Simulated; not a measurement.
# Ba2Ti2Re2F2, a composed functional: a self-consistent calculation at fixed positions

Program: an electronic-structure code (development build), plane waves with its own PAW datasets. The cell is a known structure type with other elements put in, at an estimated volume. It was generated, and needn't be a real material.

## Input

Lengths are in Å, energies in eV and positions fractional. Keys for the starting density, mixing and convergence are left out.

```yaml
crystal:
  lattice:
    - [4.16896192, 0.0, 0.0]
    - [0.0, 4.16896192, 0.0]
    - [0.0, 0.0, 8.8674197]
  atoms:
    - { symbol: Ba, position: [0.25, 0.25, 0.35865] }
    - { symbol: Ba, position: [0.75, 0.75, 0.64135] }
    - { symbol: Ti, position: [0.25, 0.75, 0.0] }
    - { symbol: Ti, position: [0.75, 0.25, 0.0] }
    - { symbol: Re, position: [0.25, 0.25, 0.81486] }
    - { symbol: Re, position: [0.75, 0.75, 0.18514] }
    - { symbol: F, position: [0.25, 0.75, 0.5] }
    - { symbol: F, position: [0.75, 0.25, 0.5] }
kpoints:
  mp_grid: { grid: [4, 4, 2], shift: [0.0, 0.0, 0.0] }
magnetization:
  spin_polarized: false
scf:
  occupations: { method: gaussian, width: 0.0833 }
  lower_state_search: "off"
hamiltonian:
  pseudopotentials: { kind: paw }
  xc:
    exchange: { pbe: { weight: 1.0, kappa: 0.595, mu: 0.1864 } }
    correlation: pbe
basis:
  ecutwfc: 420
```

## Result

- Free energy: -40033.7636 eV per cell, -5004.2205 eV per atom (its zero depends on the PAW datasets)
- Energy extrapolated to zero smearing: -40033.7604 eV per cell
- Valence electrons: 88
- k-points at the start of the run: 12
- Spin: not polarised

Electrons near each atom are the smooth valence density's integral over a sphere (radii in Å: Ba 1.40, Ti 1.40, Re 1.40, F 0.96). The spheres may overlap, only waves up to 11 Å⁻¹ are summed, and the values aren't ionic charges.

| Atom | Electrons |
|---|---|
| Ba 1 | 7.55 |
| Ba 2 | 7.55 |
| Ti 3 | 11.04 |
| Ti 4 | 11.04 |
| Re 5 | 13.68 |
| Re 6 | 13.68 |
| F 7 | 6.76 |
| F 8 | 6.76 |

Long-wave Fourier components of the smooth valence density, as its integral over the cell times exp(-iG·r), in electrons:

| h k l | d, Å | Re | Im |
|---|---|---|---|
| 0 0 1 | 8.867 | 9.06 | 0.00 |
| 0 0 2 | 4.434 | 13.3 | 0.00 |
| 0 1 1 | 3.773 | 10.9 | 0.00 |
| 0 1 -1 | 3.773 | -10.9 | 0.00 |
| 1 0 1 | 3.773 | 10.9 | 0.00 |
| 1 0 -1 | 3.773 | -10.9 | 0.00 |
| 0 1 2 | 3.037 | 19.4 | 0.00 |
| 0 1 -2 | 3.037 | -19.4 | 0.00 |
| 1 0 2 | 3.037 | 19.4 | 0.00 |
| 1 0 -2 | 3.037 | -19.4 | 0.00 |
| 0 0 3 | 2.956 | -6.24 | 0.00 |
| 1 1 0 | 2.948 | 2.39 | 0.00 |
| 1 -1 0 | 2.948 | -2.39 | 0.00 |
| 1 1 1 | 2.797 | 0.79 | 0.00 |

This state isn't known to be the ground state.
